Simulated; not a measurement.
# Ca2F3, r2SCAN: a self-consistent calculation at fixed positions

Program: an electronic-structure code (development build), plane waves with its own PAW datasets. The cell is a crystal's, with a point defect. It was generated, and needn't be a real material.

## Input

Lengths are in Å, energies in eV and positions fractional. Keys for the starting density, mixing and convergence are left out.

```yaml
crystal:
  lattice:
    - [-2.653716, 5.489763, 2.604862]
    - [2.639665, 0.000347, 2.590116]
    - [2.644899, 2.742917, -0.004887]
  atoms:
    - { symbol: Ca, position: [0.987719, 0.973547, 0.018228] }
    - { symbol: Ca, position: [0.480682, 0.475805, 0.010958] }
    - { symbol: F, position: [0.101413, 0.315821, 0.266902] }
    - { symbol: F, position: [0.631993, 0.89694, 0.233359] }
    - { symbol: F, position: [0.363982, 0.134326, 0.7347] }
kpoints:
  mp_grid: { grid: [3, 6, 6], shift: [0.5, 0.5, 0.5] }
magnetization:
  spin_polarized: false
scf:
  occupations: { method: fermi_dirac }
  lower_state_search: "off"
hamiltonian:
  pseudopotentials: { kind: paw }
  xc: r2scan
basis:
  ecutwfc: 500
```

## Result

- Free energy: -6081.8778 eV per cell, -1216.3756 eV per atom (its zero depends on the PAW datasets)
- Energy extrapolated to zero smearing: -6081.8440 eV per cell
- Valence electrons: 41
- k-points at the start of the run: 54
- Spin: not polarised

Electrons near each atom are the smooth valence density's integral over a sphere (radii in Å: Ca 1.40, F 0.96). The spheres may overlap, only waves up to 11 Å⁻¹ are summed, and the values aren't ionic charges.

| Atom | Electrons |
|---|---|
| Ca 1 | 8.61 |
| Ca 2 | 8.57 |
| F 3 | 6.78 |
| F 4 | 6.77 |
| F 5 | 6.79 |

Long-wave Fourier components of the smooth valence density, as its integral over the cell times exp(-iG·r), in electrons:

| h k l | d, Å | Re | Im |
|---|---|---|---|
| 1 0 0 | 6.156 | -3.42 | -4.36 |
| 1 0 1 | 3.281 | 4.58 | -3.80 |
| 0 1 1 | 3.191 | 2.79 | 2.62 |
| 0 1 0 | 3.147 | 5.93 | -5.93 |
| 2 0 0 | 3.078 | 11.7 | -3.05 |
| 0 0 1 | 3.075 | 10.9 | -6.53 |
| 1 1 1 | 3.067 | 10.1 | 6.97 |
| 1 -1 0 | 3.066 | 12.9 | 4.71 |
| 2 0 1 | 2.744 | -5.31 | -1.21 |
| 1 -1 -1 | 2.646 | -5.38 | 0.83 |
| 1 1 0 | 2.596 | -4.99 | 0.86 |
| 2 -1 0 | 2.465 | -3.60 | 1.71 |
| 2 1 1 | 2.445 | -6.56 | 3.95 |
| 1 0 -1 | 2.415 | -4.71 | 4.73 |

This state isn't known to be the ground state.
